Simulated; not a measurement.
# Te2Li4, PBE: a self-consistent calculation at fixed positions

Program: an electronic-structure code (development build), plane waves with its own PAW datasets. The cell is strained, with displaced atoms. It was generated, and needn't be a real material.

## Input

Lengths are in Å, energies in eV and positions fractional. Keys for the starting density, mixing and convergence are left out.

```yaml
crystal:
  lattice:
    - [-3.277559, 6.566607, 3.301386]
    - [3.287211, 0.009288, 3.292463]
    - [3.290912, 3.287186, 0.005587]
  atoms:
    - { symbol: Te, position: [0.993923, 0.997735, 0.993363] }
    - { symbol: Te, position: [0.491875, 0.499743, 0.008132] }
    - { symbol: Li, position: [0.130581, 0.383157, 0.244675] }
    - { symbol: Li, position: [0.62371, 0.861261, 0.254234] }
    - { symbol: Li, position: [0.378714, 0.134432, 0.735286] }
    - { symbol: Li, position: [0.873937, 0.623489, 0.754249] }
kpoints:
  mp_grid: { grid: [3, 5, 5], shift: [0.5, 0.5, 0.5] }
magnetization:
  spin_polarized: false
scf:
  occupations: { method: fermi_dirac }
  lower_state_search: "off"
hamiltonian:
  pseudopotentials: { kind: paw }
  xc: pbe
basis:
  ecutwfc: 420
```

## Result

- Free energy: -14784.9060 eV per cell, -2464.1510 eV per atom (its zero depends on the PAW datasets)
- Energy extrapolated to zero smearing: -14784.9060 eV per cell
- Valence electrons: 44
- k-points at the start of the run: 38
- Spin: not polarised

Electrons near each atom are the smooth valence density's integral over a sphere (radii in Å: Te 1.40, Li 1.40). The spheres may overlap, only waves up to 11 Å⁻¹ are summed, and the values aren't ionic charges.

| Atom | Electrons |
|---|---|
| Te 1 | 14.21 |
| Te 2 | 14.22 |
| Li 3 | 2.60 |
| Li 4 | 2.59 |
| Li 5 | 2.60 |
| Li 6 | 2.59 |

Long-wave Fourier components of the smooth valence density, as the integral over the cell of the density times exp(-iG·r), in electrons:

| h k l | d, Å | Re | Im |
|---|---|---|---|
| 1 0 0 | 7.592 | -0.12 | -0.21 |
| 0 1 1 | 3.968 | 0.03 | 1.43 |
| 0 1 0 | 3.965 | -0.31 | 0.25 |
| 1 0 1 | 3.960 | 0.11 | 1.05 |
| 1 1 1 | 3.803 | 22.6 | 1.08 |
| 2 0 0 | 3.796 | 22.5 | 2.03 |
| 0 0 1 | 3.795 | 22.5 | -0.12 |
| 1 -1 0 | 3.789 | 22.8 | 0.83 |
| 1 1 0 | 3.292 | 12.7 | 1.19 |
| 1 -1 -1 | 3.287 | 12.7 | 1.05 |
| 2 0 1 | 3.283 | 12.6 | 1.76 |
| 2 1 1 | 3.022 | 0.15 | 0.55 |
| 1 0 -1 | 3.017 | 0.38 | -0.95 |
| 2 -1 0 | 3.010 | -0.06 | -0.30 |

This state isn't known to be the ground state.
